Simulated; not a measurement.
# Ag2O4Rb2, Hartree-Fock: a self-consistent calculation at fixed positions

Program: an electronic-structure code (development build), plane waves with its own PAW datasets. The cell is a known structure type with other elements put in, at an estimated volume. It was generated, and needn't be a real material.

## Input

Lengths are in Å, energies in eV and positions fractional. Keys for the starting density, mixing and convergence are left out.

```yaml
crystal:
  lattice:
    - [4.91432, 0.0, 0.0]
    - [2.45716, -6.178883, 0.0]
    - [0.0, 0.0, -5.582585]
  atoms:
    - { symbol: Ag, position: [0.0, 0.0, 0.75] }
    - { symbol: Ag, position: [0.0, 0.0, 0.25] }
    - { symbol: O, position: [0.104, 0.792, 0.0] }
    - { symbol: O, position: [0.896, 0.208, 0.5] }
    - { symbol: O, position: [0.896, 0.208, 0.0] }
    - { symbol: O, position: [0.104, 0.792, 0.5] }
    - { symbol: Rb, position: [0.308, 0.384, 0.75] }
    - { symbol: Rb, position: [0.692, 0.616, 0.25] }
kpoints:
  mp_grid: { grid: [3, 2, 2], shift: [0, 0, 0] }
magnetization:
  spin_polarized: false
scf:
  occupations: { method: cold, width: 0.1696 }
hamiltonian:
  pseudopotentials: { kind: paw }
  xc: hf
basis:
  ecutwfc: 420
```

## Result

The hybrid ran on the mesh above. Its free energy and density were then corrected to a 4×3×3 mesh, by adding the change that a PBE run showed between the two meshes.

- Free energy: -23749.8410 eV per cell, -2968.7301 eV per atom (its zero depends on the PAW datasets)
- Valence electrons: 80
- k-points at the start of the run: 8
- Spin: not polarised

Electrons near each atom are the smooth valence density's integral over a sphere (radii in Å: Ag 1.40, O 0.95, Rb 1.40). The spheres may overlap, only waves up to 11 Å⁻¹ are summed, and the values aren't ionic charges.

| Atom | Electrons |
|---|---|
| Ag 1 | 19.08 |
| Ag 2 | 19.08 |
| O 3 | 5.84 |
| O 4 | 5.84 |
| O 5 | 5.84 |
| O 6 | 5.84 |
| Rb 7 | 7.46 |
| Rb 8 | 7.46 |

Long-wave Fourier components of the smooth valence density, as the integral over the cell of the density times exp(-iG·r), in electrons:

| h k l | d, Å | Re | Im |
|---|---|---|---|
| 0 1 0 | 6.179 | 28.8 | 0.00 |
| 1 0 0 | 4.566 | 44.1 | 0.00 |
| 1 1 0 | 4.566 | 44.1 | 0.00 |
| 0 1 1 | 4.142 | 7.71 | 0.00 |
| 0 1 -1 | 4.142 | -7.71 | 0.00 |
| 1 0 1 | 3.535 | 9.42 | 0.00 |
| 1 0 -1 | 3.535 | -9.42 | 0.00 |
| 1 1 1 | 3.535 | -9.42 | 0.00 |
| 1 1 -1 | 3.535 | 9.42 | 0.00 |
| 1 2 0 | 3.157 | 26.2 | 0.00 |
| 1 -1 0 | 3.157 | 26.2 | 0.00 |
| 0 2 0 | 3.089 | 9.79 | 0.00 |
| 0 0 2 | 2.791 | -13.4 | 0.00 |
| 1 2 1 | 2.748 | 3.40 | 0.00 |

This state isn't known to be the ground state.
